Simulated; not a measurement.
# W2Rh6, PBE: a self-consistent calculation at fixed positions

Program: an electronic-structure code (development build), plane waves with its own PAW datasets. The cell is strained, with displaced atoms. It was generated, and needn't be a real material.

## Input

Lengths are in Å, energies in eV and positions fractional. Keys for the starting density, mixing and convergence are left out.

```yaml
crystal:
  lattice:
    - [5.430253, 0.20266, -0.099612]
    - [-2.539617, 4.927061, 0.055139]
    - [-0.079463, 0.004913, 4.361788]
  atoms:
    - { symbol: W, position: [0.382339, 0.711721, 0.290723] }
    - { symbol: W, position: [0.658157, 0.351992, 0.751711] }
    - { symbol: Rh, position: [0.856163, 0.693811, 0.227038] }
    - { symbol: Rh, position: [0.166252, 0.837953, 0.698009] }
    - { symbol: Rh, position: [0.300806, 0.089719, 0.264022] }
    - { symbol: Rh, position: [0.167458, 0.301557, 0.720191] }
    - { symbol: Rh, position: [0.876514, 0.213363, 0.211523] }
    - { symbol: Rh, position: [0.636121, 0.79064, 0.775065] }
kpoints:
  mp_grid: { grid: [4, 4, 4], shift: [0.0, 0.5, 0.0] }
magnetization:
  spin_polarized: false
scf:
  occupations: { method: fermi_dirac }
hamiltonian:
  pseudopotentials: { kind: paw }
  xc: pbe
basis:
  ecutwfc: 420
```

## Result

- Free energy: -59185.2968 eV per cell, -7398.1621 eV per atom (its zero depends on the PAW datasets)
- Energy extrapolated to zero smearing: -59185.1828 eV per cell
- Valence electrons: 130
- k-points at the start of the run: 32
- Spin: not polarised

Electrons near each atom are the smooth valence density's integral over a sphere (radii in Å: W 1.40, Rh 1.40). The spheres may overlap, only waves up to 11 Å⁻¹ are summed, and the values aren't ionic charges.

| Atom | Electrons |
|---|---|
| W 1 | 12.71 |
| W 2 | 12.38 |
| Rh 3 | 16.64 |
| Rh 4 | 16.77 |
| Rh 5 | 16.85 |
| Rh 6 | 16.46 |
| Rh 7 | 16.39 |
| Rh 8 | 16.69 |

Long-wave Fourier components of the smooth valence density, as the integral over the cell of the density times exp(-iG·r), in electrons:

| h k l | d, Å | Re | Im |
|---|---|---|---|
| 0 1 0 | 5.018 | 7.80 | 6.14 |
| 1 0 0 | 4.918 | 5.43 | -4.46 |
| 1 -1 0 | 4.629 | 5.29 | -4.44 |
| 0 0 1 | 4.360 | -3.19 | -0.22 |
| 1 0 -1 | 3.314 | -3.96 | 18.6 |
| 0 1 1 | 3.298 | -3.06 | -8.37 |
| 0 1 -1 | 3.284 | 0.72 | 4.26 |
| 1 -1 -1 | 3.228 | 6.58 | -3.63 |
| 1 0 1 | 3.213 | 5.31 | 5.54 |
| 1 -1 1 | 3.122 | -3.78 | 9.73 |
| 1 1 0 | 2.943 | -5.45 | -20.6 |
| 1 -2 0 | 2.759 | -9.06 | -8.35 |
| 2 -1 0 | 2.709 | -7.07 | -2.10 |
| 0 2 0 | 2.509 | -36.7 | 2.80 |

This state isn't known to be the ground state.
